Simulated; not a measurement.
# Mg2Sb2La, PBE: a self-consistent calculation at fixed positions

Program: an electronic-structure code (development build), plane waves with its own PAW datasets. The cell is a known structure type with other elements put in, then strained and with its atoms displaced. It was generated, and needn't be a real material.

## Input

Lengths are in Å, energies in eV and positions fractional. Keys for the starting density, mixing and convergence are left out.

```yaml
crystal:
  lattice:
    - [4.731279, -0.01532, 0.061213]
    - [-0.01532, 4.750519, 0.039624]
    - [0.083033, 0.053749, 6.425795]
  atoms:
    - { symbol: Mg, position: [0.986648, 0.478624, 0.546423] }
    - { symbol: Mg, position: [0.512704, 0.031229, 0.506325] }
    - { symbol: Sb, position: [0.427747, 0.519664, 0.23896] }
    - { symbol: Sb, position: [0.478746, 0.504661, 0.773378] }
    - { symbol: La, position: [0.046513, 0.9979, 0.989957] }
kpoints:
  mp_grid: { grid: [4, 4, 3], shift: [0.0, 0.0, 0.5] }
magnetization:
  spin_polarized: false
scf:
  occupations: { method: fermi_dirac }
  lower_state_search: "off"
hamiltonian:
  pseudopotentials: { kind: paw }
  xc: pbe
basis:
  ecutwfc: 420
```

## Result

- Free energy: -23068.9055 eV per cell, -4613.7811 eV per atom (its zero depends on the PAW datasets)
- Energy extrapolated to zero smearing: -23068.8669 eV per cell
- Valence electrons: 61
- k-points at the start of the run: 26
- Spin: not polarised

Electrons near each atom are the smooth valence density's integral over a sphere (radii in Å: Mg 1.40, Sb 1.40, La 1.40). The spheres may overlap, only waves up to 11 Å⁻¹ are summed, and the values aren't ionic charges.

| Atom | Electrons |
|---|---|
| Mg 1 | 8.94 |
| Mg 2 | 8.87 |
| Sb 3 | 13.17 |
| Sb 4 | 13.23 |
| La 5 | 8.13 |

Long-wave Fourier components of the smooth valence density, as its integral over the cell times exp(-iG·r), in electrons:

| h k l | d, Å | Re | Im |
|---|---|---|---|
| 0 0 1 | 6.423 | -6.40 | 3.37 |
| 0 1 0 | 4.750 | -16.8 | -0.87 |
| 1 0 0 | 4.730 | -15.7 | -7.46 |
| 1 0 1 | 3.857 | 0.09 | -2.04 |
| 0 1 1 | 3.850 | 4.41 | 1.25 |
| 0 1 -1 | 3.789 | 1.58 | 4.27 |
| 1 0 -1 | 3.763 | 6.64 | -4.77 |
| 1 -1 0 | 3.363 | 7.48 | 4.95 |
| 1 1 0 | 3.340 | 8.96 | 3.25 |
| 0 0 2 | 3.212 | -0.74 | -2.64 |
| 1 1 1 | 3.001 | 21.4 | -2.89 |
| 1 -1 1 | 2.987 | 22.5 | -1.00 |
| 1 -1 -1 | 2.971 | 15.7 | 0.63 |
| 1 1 -1 | 2.928 | 16.3 | 0.45 |

This state isn't known to be the ground state.
